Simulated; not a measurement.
# O12Mn4Hg4, PBE +U: a self-consistent calculation at fixed positions

Program: an electronic-structure code (development build), plane waves with its own PAW datasets. The cell is a known structure type with other elements put in, at an estimated volume. It was generated, and needn't be a real material.

## Input

Lengths are in Å, energies in eV and positions fractional. Keys for the starting density, mixing and convergence are left out.

```yaml
crystal:
  lattice:
    - [2.66305663, 4.61254778, 0.0]
    - [-2.66305663, 4.61254778, 0.0]
    - [-5.32611327, 3.07502521, 8.98167069]
  atoms:
    - { symbol: O, position: [0.665, 0.085, 0.375] }
    - { symbol: O, position: [0.665, 0.085, 0.875] }
    - { symbol: O, position: [0.25, 0.915, 0.375] }
    - { symbol: O, position: [0.25, 0.915, 0.875] }
    - { symbol: O, position: [0.835, 0.5, 0.375] }
    - { symbol: O, position: [0.835, 0.5, 0.875] }
    - { symbol: O, position: [0.75, 0.085, 0.125] }
    - { symbol: O, position: [0.75, 0.085, 0.625] }
    - { symbol: O, position: [0.335, 0.915, 0.125] }
    - { symbol: O, position: [0.335, 0.915, 0.625] }
    - { symbol: O, position: [0.165, 0.5, 0.125] }
    - { symbol: O, position: [0.165, 0.5, 0.625] }
    - { symbol: Mn, position: [0.0, 0.0, 0.0] }
    - { symbol: Mn, position: [0.0, 0.0, 0.5] }
    - { symbol: Mn, position: [0.5, 0.0, 0.25] }
    - { symbol: Mn, position: [0.5, 0.0, 0.75] }
    - { symbol: Hg, position: [0.25, 0.5, 0.375] }
    - { symbol: Hg, position: [0.25, 0.5, 0.875] }
    - { symbol: Hg, position: [0.75, 0.5, 0.125] }
    - { symbol: Hg, position: [0.75, 0.5, 0.625] }
kpoints:
  mp_grid: { grid: [4, 5, 2], shift: [0.0, 0.5, 0.0] }
magnetization:
  spin_polarized: true
scf:
  occupations: { method: fermi_dirac, width: 0.0549 }
hamiltonian:
  pseudopotentials: { kind: paw }
  xc: pbe
  hubbard:
    projectors: all-electron-ortho-atomic
    sites: [{ species: Mn, l: d, u_eff: 2.89 }]
total_charge: -1
basis:
  ecutwfc: 420
```

## Result

- Free energy: -77627.8858 eV per cell, -3881.3943 eV per atom (its zero depends on the PAW datasets)
- Energy extrapolated to zero smearing: -77627.8682 eV per cell
- Valence electrons: 213
- k-points at the start of the run: 22
- Spin: collinear

Electrons near each atom are the smooth valence density's integral over a sphere (radii in Å: O 0.95, Mn 1.40, Hg 1.40). The spheres may overlap, only waves up to 11 Å⁻¹ are summed, and the values aren't ionic charges. The spin moments are the program's own, from other spheres that don't overlap.

| Atom | Electrons | Spin moment, μB |
|---|---|---|
| O 1 | 5.67 | -0.06 |
| O 2 | 5.67 | -0.06 |
| O 3 | 5.67 | -0.06 |
| O 4 | 5.67 | -0.06 |
| O 5 | 5.67 | -0.06 |
| O 6 | 5.67 | -0.06 |
| O 7 | 5.67 | -0.06 |
| O 8 | 5.67 | -0.06 |
| O 9 | 5.67 | -0.06 |
| O 10 | 5.67 | -0.06 |
| O 11 | 5.67 | -0.06 |
| O 12 | 5.67 | -0.06 |
| Mn 13 | 15.26 | 2.98 |
| Mn 14 | 15.26 | 2.98 |
| Mn 15 | 15.26 | 2.98 |
| Mn 16 | 15.26 | 2.98 |
| Hg 17 | 18.58 | 0.00 |
| Hg 18 | 18.58 | 0.00 |
| Hg 19 | 18.58 | 0.00 |
| Hg 20 | 18.58 | 0.00 |

Long-wave Fourier components of the smooth valence density, as its integral over the cell times exp(-iG·r), in electrons:

| h k l | d, Å | Re | Im |
|---|---|---|---|
| 1 0 -2 | 3.806 | 1.74 | 0.00 |
| 1 1 2 | 3.806 | 1.75 | 0.00 |
| 0 1 0 | 3.806 | 1.74 | 0.00 |
| 0 1 4 | 2.720 | 71.9 | 0.00 |
| 1 0 2 | 2.720 | 71.8 | 0.00 |
| 1 1 -2 | 2.720 | 71.8 | 0.00 |
| 1 2 2 | 2.663 | 62.4 | 0.00 |
| 2 1 0 | 2.663 | 62.4 | 0.00 |
| 1 -1 -2 | 2.663 | 62.4 | 0.00 |
| 1 2 4 | 2.291 | -26.9 | 0.00 |
| 2 1 2 | 2.291 | 26.9 | 0.00 |
| 1 2 0 | 2.291 | 26.9 | 0.00 |
| 1 -1 -4 | 2.291 | 26.9 | 0.00 |
| 2 1 -2 | 2.291 | -26.9 | 0.00 |

This state isn't known to be the ground state.
